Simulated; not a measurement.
# Si2Ni2Y, PBE0: a self-consistent calculation at fixed positions

Program: an electronic-structure code (development build), plane waves with its own PAW datasets. The cell is strained, with displaced atoms. It was generated, and needn't be a real material.

## Input

Lengths are in Å, energies in eV and positions fractional. Keys for the starting density, mixing and convergence are left out.

```yaml
crystal:
  lattice:
    - [0.003006, 3.934941, 0.032791]
    - [3.917449, 0.003006, -0.031087]
    - [1.997721, 1.929424, -4.791785]
  atoms:
    - { symbol: Si, position: [0.385053, 0.35885, 0.256782], spin: 0.0 }
    - { symbol: Si, position: [0.639409, 0.608441, 0.739665], spin: 0.0 }
    - { symbol: Ni, position: [0.767456, 0.267295, 0.488876], spin: 2.0 }
    - { symbol: Ni, position: [0.269376, 0.745402, 0.500303], spin: 2.0 }
    - { symbol: "Y", position: [0.001064, 0.032776, 0.986896], spin: 0.0 }
kpoints:
  mp_grid: { grid: [5, 5, 4], shift: [0, 0, 0] }
magnetization:
  spin_polarized: true
scf:
  occupations: { method: fermi_dirac }
hamiltonian:
  pseudopotentials: { kind: paw }
  xc: pbe0
basis:
  ecutwfc: 420
```

## Result

- Free energy: -16803.6378 eV per cell, -3360.7276 eV per atom (its zero depends on the PAW datasets)
- Energy extrapolated to zero smearing: -16803.6322 eV per cell
- Valence electrons: 55
- k-points at the start of the run: 51
- Spin: collinear
- Total spin moment of the cell: about 1.5 μB

Electrons near each atom are the smooth valence density's integral over a sphere (radii in Å: Si 1.40, Ni 1.38, Y 1.40). The spheres may overlap, only waves up to 11 Å⁻¹ are summed, and the values aren't ionic charges. The spin moments are the program's own, from other spheres that don't overlap.

| Atom | Electrons | Spin moment, μB |
|---|---|---|
| Si 1 | 3.82 | 0.02 |
| Si 2 | 3.84 | 0.02 |
| Ni 3 | 18.13 | 0.70 |
| Ni 4 | 18.13 | 0.70 |
| Y 5 | 8.92 | 0.06 |

Long-wave Fourier components of the smooth valence density, as its integral over the cell times exp(-iG·r), in electrons:

| h k l | d, Å | Re | Im |
|---|---|---|---|
| 0 0 1 | 4.792 | -24.4 | -0.44 |
| 1 0 0 | 3.661 | 3.85 | 0.18 |
| 0 1 1 | 3.646 | 5.07 | -1.09 |
| 1 0 1 | 3.619 | 5.30 | 0.54 |
| 0 1 0 | 3.606 | 1.79 | -1.49 |
| 1 1 1 | 2.778 | -19.7 | 2.67 |
| 1 -1 0 | 2.774 | -19.9 | 2.59 |
| 1 0 -1 | 2.500 | 4.16 | -0.32 |
| 0 1 2 | 2.495 | 4.98 | -0.05 |
| 1 0 2 | 2.460 | 2.79 | 0.68 |
| 0 1 -1 | 2.457 | 7.08 | -1.24 |
| 1 -1 -1 | 2.425 | 27.8 | -2.19 |
| 1 1 0 | 2.404 | 27.5 | -4.54 |
| 1 1 2 | 2.403 | 27.7 | -2.30 |

This state isn't known to be the ground state.
